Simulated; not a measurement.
# CuHg2Nb, PBE: a self-consistent calculation at fixed positions

Program: an electronic-structure code (development build), plane waves with its own PAW datasets. The cell is a known structure type with other elements put in, then strained and with its atoms displaced. It was generated, and needn't be a real material.

## Input

Lengths are in Å, energies in eV and positions fractional. Keys for the starting density, mixing and convergence are left out.

```yaml
crystal:
  lattice:
    - [-0.009044, 3.100063, 3.105936]
    - [3.079654, -0.002111, 3.099003]
    - [3.085065, 3.098541, -0.007522]
  atoms:
    - { symbol: Cu, position: [0.530253, 0.513386, 0.506906] }
    - { symbol: Hg, position: [0.757514, 0.731165, 0.739868] }
    - { symbol: Hg, position: [0.955004, 0.960228, 0.958408] }
    - { symbol: Nb, position: [0.271176, 0.262447, 0.265867] }
kpoints:
  mp_grid: { grid: [5, 5, 5], shift: [0.5, 0.0, 0.5] }
magnetization:
  spin_polarized: false
scf:
  occupations: { method: fermi_dirac }
  lower_state_search: "off"
hamiltonian:
  pseudopotentials: { kind: paw }
  xc: pbe
basis:
  ecutwfc: 420
```

## Result

- Free energy: -38799.1955 eV per cell, -9699.7989 eV per atom (its zero depends on the PAW datasets)
- Energy extrapolated to zero smearing: -38799.1566 eV per cell
- Valence electrons: 72
- k-points at the start of the run: 63
- Spin: not polarised

Electrons near each atom are the smooth valence density's integral over a sphere (radii in Å: Cu 1.40, Hg 1.40, Nb 1.40). The spheres may overlap, only waves up to 11 Å⁻¹ are summed, and the values aren't ionic charges.

| Atom | Electrons |
|---|---|
| Cu 1 | 19.08 |
| Hg 2 | 19.17 |
| Hg 3 | 19.38 |
| Nb 4 | 11.62 |

Long-wave Fourier components of the smooth valence density, as its integral over the cell times exp(-iG·r), in electrons:

| h k l | d, Å | Re | Im |
|---|---|---|---|
| 1 0 0 | 3.584 | -2.18 | 13.0 |
| 0 0 1 | 3.581 | -3.68 | 10.4 |
| 0 1 0 | 3.573 | -4.19 | 10.8 |
| 1 1 1 | 3.570 | -0.53 | 8.58 |
| 1 1 0 | 3.106 | 5.59 | 3.10 |
| 1 0 1 | 3.100 | 5.68 | 4.65 |
| 0 1 1 | 3.087 | 6.31 | 3.33 |
| 1 0 -1 | 2.195 | 34.0 | -2.71 |
| 0 1 -1 | 2.195 | 34.2 | -0.02 |
| 2 1 1 | 2.194 | 27.6 | 0.76 |
| 1 -1 0 | 2.189 | 33.9 | -2.69 |
| 1 1 2 | 2.186 | 28.3 | 3.37 |
| 1 2 1 | 2.184 | 28.1 | 3.41 |
| 2 1 0 | 1.874 | -3.61 | 6.02 |

This state isn't known to be the ground state.
